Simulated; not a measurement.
# Al4PtCe3, PBE: a self-consistent calculation at fixed positions

Program: an electronic-structure code (development build), plane waves with its own PAW datasets. The system is an isolated atom, molecule or cluster in a periodic box.

## Input

Lengths are in Å, energies in eV and positions fractional. Keys for the starting density, mixing and convergence are left out.

```yaml
crystal:
  lattice:
    - [13.542492, 0.0, 0.0]
    - [0.0, 14.375576, 0.0]
    - [0.0, 0.0, 13.580795]
  atoms:
    - { symbol: Al, position: [0.572302445, 0.632994414, 0.393594672] }
    - { symbol: Al, position: [0.393213002, 0.481191748, 0.337255801] }
    - { symbol: Al, position: [0.373499235, 0.613254144, 0.662744199] }
    - { symbol: Pt, position: [0.470384041, 0.531890303, 0.512733563] }
    - { symbol: Ce, position: [0.338209662, 0.681390047, 0.428900744] }
    - { symbol: Ce, position: [0.469498328, 0.318609953, 0.506252278] }
    - { symbol: Al, position: [0.661790338, 0.469649649, 0.535687262] }
    - { symbol: Ce, position: [0.607855727, 0.669501967, 0.623752154] }
kpoints:
  mp_grid: { grid: [1, 1, 1], shift: [0.0, 0.0, 0.0] }
magnetization:
  spin_polarized: false
scf:
  occupations: { method: fermi_dirac, width: 0.04 }
  lower_state_search: "off"
hamiltonian:
  pseudopotentials: { kind: paw }
  xc: pbe
basis:
  ecutwfc: 420
```

## Result

- Free energy: -34388.1416 eV per cell, -4298.5177 eV per atom (its zero depends on the PAW datasets)
- Energy extrapolated to zero smearing: -34387.9295 eV per cell
- Valence electrons: 66
- k-points at the start of the run: 1
- Spin: not polarised

Electrons near each atom are the smooth valence density's integral over a sphere (radii in Å: Al 1.40, Pt 1.40, Ce 1.40). The spheres may overlap, only waves up to 11 Å⁻¹ are summed, and the values aren't ionic charges.

| Atom | Electrons |
|---|---|
| Al 1 | 1.80 |
| Al 2 | 1.74 |
| Al 3 | 1.73 |
| Pt 4 | 16.96 |
| Ce 5 | 9.30 |
| Ce 6 | 9.28 |
| Al 7 | 1.73 |
| Ce 8 | 9.30 |

Long-wave Fourier components of the smooth valence density, as its integral over the cell times exp(-iG·r), in electrons:

| h k l | d, Å | Re | Im |
|---|---|---|---|
| 0 1 0 | 14.376 | -42.3 | 16.5 |
| 0 0 1 | 13.581 | -54.7 | 3.65 |
| 1 0 0 | 13.543 | -51.2 | -7.99 |
| 0 1 1 | 9.872 | 32.9 | -13.1 |
| 0 1 -1 | 9.872 | 38.2 | -8.82 |
| 1 1 0 | 9.857 | 35.8 | -4.26 |
| 1 -1 0 | 9.857 | 32.1 | 13.6 |
| 1 0 1 | 9.589 | 35.8 | 3.44 |
| 1 0 -1 | 9.589 | 50.9 | 10.8 |
| 1 1 1 | 7.978 | -25.0 | -1.69 |
| 1 1 -1 | 7.978 | -37.7 | 4.62 |
| 1 -1 1 | 7.978 | -26.0 | -1.84 |
| 1 -1 -1 | 7.978 | -28.0 | -16.3 |
| 0 2 0 | 7.188 | 2.25 | -17.8 |

This state isn't known to be the ground state.
